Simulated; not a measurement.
# Se8Mg2Sc4, PBE: a self-consistent calculation at fixed positions

Program: an electronic-structure code (development build), plane waves with its own PAW datasets. The cell is a known structure type with other elements put in, then strained and with its atoms displaced. It was generated, and needn't be a real material.

## Input

Lengths are in Å, energies in eV and positions fractional. Keys for the starting density, mixing and convergence are left out.

```yaml
crystal:
  lattice:
    - [-0.086408, 5.620888, 5.489041]
    - [5.480766, -0.036683, 5.439316]
    - [5.503242, 5.59364, -0.05916]
  atoms:
    - { symbol: Se, position: [0.376751, 0.382859, 0.386726] }
    - { symbol: Se, position: [0.39707, 0.869709, 0.877683] }
    - { symbol: Se, position: [0.374584, 0.378805, 0.857427] }
    - { symbol: Se, position: [0.874505, 0.408206, 0.863614] }
    - { symbol: Se, position: [0.845275, 0.383337, 0.38618] }
    - { symbol: Se, position: [0.868293, 0.852287, 0.868434] }
    - { symbol: Se, position: [0.385718, 0.834509, 0.388735] }
    - { symbol: Se, position: [0.869353, 0.877378, 0.376453] }
    - { symbol: Mg, position: [0.027719, 0.990517, 0.975989] }
    - { symbol: Mg, position: [0.253301, 0.259804, 0.245634] }
    - { symbol: Sc, position: [0.613771, 0.608942, 0.634407] }
    - { symbol: Sc, position: [0.119664, 0.627674, 0.625836] }
    - { symbol: Sc, position: [0.633477, 0.623762, 0.13207] }
    - { symbol: Sc, position: [0.620935, 0.11941, 0.631185] }
kpoints:
  mp_grid: { grid: [3, 3, 3], shift: [0.5, 0.5, 0.0] }
magnetization:
  spin_polarized: false
scf:
  occupations: { method: fermi_dirac }
  lower_state_search: "off"
hamiltonian:
  pseudopotentials: { kind: paw }
  xc: pbe
basis:
  ecutwfc: 420
```

## Result

- Free energy: -56164.9530 eV per cell, -4011.7824 eV per atom (its zero depends on the PAW datasets)
- Energy extrapolated to zero smearing: -56164.9527 eV per cell
- Valence electrons: 192
- k-points at the start of the run: 14
- Spin: not polarised

Electrons near each atom are the smooth valence density's integral over a sphere (radii in Å: Se 1.40, Mg 1.40, Sc 1.40). The spheres may overlap, only waves up to 11 Å⁻¹ are summed, and the values aren't ionic charges.

| Atom | Electrons |
|---|---|
| Se 1 | 15.17 |
| Se 2 | 15.20 |
| Se 3 | 15.22 |
| Se 4 | 15.16 |
| Se 5 | 15.19 |
| Se 6 | 15.21 |
| Se 7 | 15.19 |
| Se 8 | 15.08 |
| Mg 9 | 9.03 |
| Mg 10 | 8.98 |
| Sc 11 | 9.53 |
| Sc 12 | 9.61 |
| Sc 13 | 9.61 |
| Sc 14 | 9.52 |

Long-wave Fourier components of the smooth valence density, as its integral over the cell times exp(-iG·r), in electrons:

| h k l | d, Å | Re | Im |
|---|---|---|---|
| 1 0 0 | 6.473 | -9.73 | 7.64 |
| 0 0 1 | 6.431 | -8.43 | 10.6 |
| 0 1 0 | 6.394 | -13.1 | 12.0 |
| 1 1 1 | 6.339 | -13.6 | -11.9 |
| 1 0 1 | 5.625 | 3.19 | -0.23 |
| 0 1 1 | 5.534 | 2.34 | 1.98 |
| 1 1 0 | 5.493 | -1.18 | 0.35 |
| 1 -1 0 | 3.968 | 16.7 | -1.82 |
| 1 0 -1 | 3.938 | 15.6 | -2.35 |
| 0 1 -1 | 3.934 | 16.7 | 2.25 |
| 2 1 1 | 3.926 | 16.7 | -5.06 |
| 1 1 2 | 3.923 | 16.3 | -3.98 |
| 1 2 1 | 3.861 | 18.0 | -5.48 |
| 2 0 1 | 3.395 | 15.6 | 17.6 |

This state isn't known to be the ground state.
